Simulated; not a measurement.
# Rh4Si2O8, PBE: a self-consistent calculation at fixed positions

Program: an electronic-structure code (development build), plane waves with its own PAW datasets. The cell is a known structure type with other elements put in, then strained and with its atoms displaced. It was generated, and needn't be a real material.

## Input

Lengths are in Å, energies in eV and positions fractional. Keys for the starting density, mixing and convergence are left out.

```yaml
crystal:
  lattice:
    - [-2.904262, 0.044914, 4.823511]
    - [2.947794, -0.164548, 4.849402]
    - [2.720904, 5.792756, -0.056734]
  atoms:
    - { symbol: Rh, position: [0.51696, 0.455649, 0.265273] }
    - { symbol: Rh, position: [0.775609, 0.784139, 0.27209] }
    - { symbol: Rh, position: [0.505465, 0.517482, 0.762615] }
    - { symbol: Rh, position: [0.251028, 0.218382, 0.749964] }
    - { symbol: Si, position: [0.151349, 0.114425, 0.230348] }
    - { symbol: Si, position: [0.901441, 0.872135, 0.774777] }
    - { symbol: O, position: [0.311193, 0.171908, 0.063808] }
    - { symbol: O, position: [0.137665, 0.319241, 0.403132] }
    - { symbol: O, position: [0.245752, 0.810452, 0.395829] }
    - { symbol: O, position: [0.763304, 0.282662, 0.107476] }
    - { symbol: O, position: [0.688223, 0.86954, 0.911036] }
    - { symbol: O, position: [0.892346, 0.672153, 0.606748] }
    - { symbol: O, position: [0.732485, 0.228964, 0.601865] }
    - { symbol: O, position: [0.229301, 0.736933, 0.905101] }
kpoints:
  mp_grid: { grid: [4, 4, 3], shift: [0.5, 0.5, 0.0] }
magnetization:
  spin_polarized: false
scf:
  occupations: { method: fermi_dirac }
  lower_state_search: "off"
hamiltonian:
  pseudopotentials: { kind: paw }
  xc: pbe
basis:
  ecutwfc: 420
```

## Result

- Free energy: -31417.0440 eV per cell, -2244.0746 eV per atom (its zero depends on the PAW datasets)
- Energy extrapolated to zero smearing: -31416.9124 eV per cell
- Valence electrons: 124
- k-points at the start of the run: 24
- Spin: not polarised

Electrons near each atom are the smooth valence density's integral over a sphere (radii in Å: Rh 1.40, Si 1.40, O 0.95). The spheres may overlap, only waves up to 11 Å⁻¹ are summed, and the values aren't ionic charges.

| Atom | Electrons |
|---|---|
| Rh 1 | 16.20 |
| Rh 2 | 16.01 |
| Rh 3 | 16.09 |
| Rh 4 | 16.27 |
| Si 5 | 6.26 |
| Si 6 | 6.61 |
| O 7 | 5.83 |
| O 8 | 5.70 |
| O 9 | 5.75 |
| O 10 | 5.73 |
| O 11 | 5.77 |
| O 12 | 5.75 |
| O 13 | 5.70 |
| O 14 | 5.85 |

Long-wave Fourier components of the smooth valence density, as its integral over the cell times exp(-iG·r), in electrons:

| h k l | d, Å | Re | Im |
|---|---|---|---|
| 0 0 1 | 5.885 | -0.66 | 0.78 |
| 1 1 0 | 4.835 | 1.08 | 3.87 |
| 0 1 0 | 4.741 | -15.7 | -3.31 |
| 1 0 0 | 4.670 | -18.0 | 0.53 |
| 1 0 -1 | 4.512 | -24.0 | 0.03 |
| 0 1 1 | 4.499 | 14.8 | -1.83 |
| 1 1 -1 | 3.780 | -0.60 | 1.01 |
| 1 1 1 | 3.693 | 1.77 | -1.24 |
| 0 1 -1 | 3.206 | -2.65 | -0.80 |
| 1 0 1 | 3.157 | 6.36 | -3.20 |
| 1 0 -2 | 3.013 | 5.56 | 0.47 |
| 0 1 2 | 2.987 | -0.58 | 0.91 |
| 0 0 2 | 2.943 | -30.7 | 7.18 |
| 1 -1 -1 | 2.921 | 2.13 | 1.33 |

This state isn't known to be the ground state.
